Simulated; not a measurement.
# Ho2Cs2Se6Zn2, PBE: a self-consistent calculation at fixed positions

Program: an electronic-structure code (development build), plane waves with its own PAW datasets. The cell is a slab in vacuum. It was generated, and needn't be a real material.

## Input

Lengths are in Å, energies in eV and positions fractional. Keys for the starting density, mixing and convergence are left out.

```yaml
crystal:
  lattice:
    - [4.078306, 0.0, 0.0]
    - [2.343159, 13.146362, 0.0]
    - [0.0, 0.0, 15.17038]
  atoms:
    - { symbol: Ho, position: [0.010142, 0.964114, 0.036397] }
    - { symbol: Ho, position: [0.833159, 0.305277, 0.242345] }
    - { symbol: Cs, position: [0.031099, 0.972227, 0.363686] }
    - { symbol: Cs, position: [0.689057, 0.640354, 0.119369] }
    - { symbol: Se, position: [0.559764, 0.925338, 0.159684] }
    - { symbol: Se, position: [0.24872, 0.425831, 0.17363] }
    - { symbol: Se, position: [0.165123, 0.674812, 0.311661] }
    - { symbol: Se, position: [0.41486, 0.16508, 0.325206] }
    - { symbol: Se, position: [0.908908, 0.161348, 0.077326] }
    - { symbol: Se, position: [0.775579, 0.431574, 0.416136] }
    - { symbol: Zn, position: [0.427714, 0.105452, 0.173134] }
    - { symbol: Zn, position: [0.241507, 0.508402, 0.31912] }
kpoints:
  mp_grid: { grid: [5, 2, 1], shift: [0.5, 0.0, 0.0] }
magnetization:
  spin_polarized: false
scf:
  occupations: { method: fermi_dirac }
  lower_state_search: "off"
hamiltonian:
  pseudopotentials: { kind: paw }
  xc: pbe
basis:
  ecutwfc: 420
```

## Result

- Free energy: -73438.7496 eV per cell, -6119.8958 eV per atom (its zero depends on the PAW datasets)
- Energy extrapolated to zero smearing: -73437.9586 eV per cell
- Valence electrons: 180
- k-points at the start of the run: 6
- Spin: not polarised

Electrons near each atom are the smooth valence density's integral over a sphere (radii in Å: Ho 1.40, Cs 1.40, Se 1.40, Zn 1.40). The spheres may overlap, only waves up to 11 Å⁻¹ are summed, and the values aren't ionic charges.

| Atom | Electrons |
|---|---|
| Ho 1 | 19.01 |
| Ho 2 | 18.84 |
| Cs 3 | 6.70 |
| Cs 4 | 6.68 |
| Se 5 | 15.10 |
| Se 6 | 15.12 |
| Se 7 | 14.96 |
| Se 8 | 15.05 |
| Se 9 | 15.06 |
| Se 10 | 14.79 |
| Zn 11 | 11.33 |
| Zn 12 | 11.38 |

Long-wave Fourier components of the smooth valence density, as its integral over the cell times exp(-iG·r), in electrons:

| h k l | d, Å | Re | Im |
|---|---|---|---|
| 0 0 1 | 15.170 | 24.8 | -130 |
| 0 1 0 | 13.146 | 7.91 | -32.8 |
| 0 1 1 | 9.935 | 11.6 | 4.27 |
| 0 1 -1 | 9.935 | 65.1 | -6.89 |
| 0 0 2 | 7.585 | -34.7 | -13.8 |
| 0 2 0 | 6.573 | 25.8 | 0.62 |
| 0 1 2 | 6.570 | 18.7 | -16.0 |
| 0 1 -2 | 6.570 | 28.4 | 43.2 |
| 0 2 1 | 6.031 | 6.39 | -9.29 |
| 0 2 -1 | 6.031 | 10.4 | 6.93 |
| 0 0 3 | 5.057 | 12.6 | -17.8 |
| 0 2 2 | 4.968 | 28.0 | -2.46 |
| 0 2 -2 | 4.968 | 13.7 | 9.65 |
| 0 1 3 | 4.720 | 9.12 | -9.76 |

This state isn't known to be the ground state.
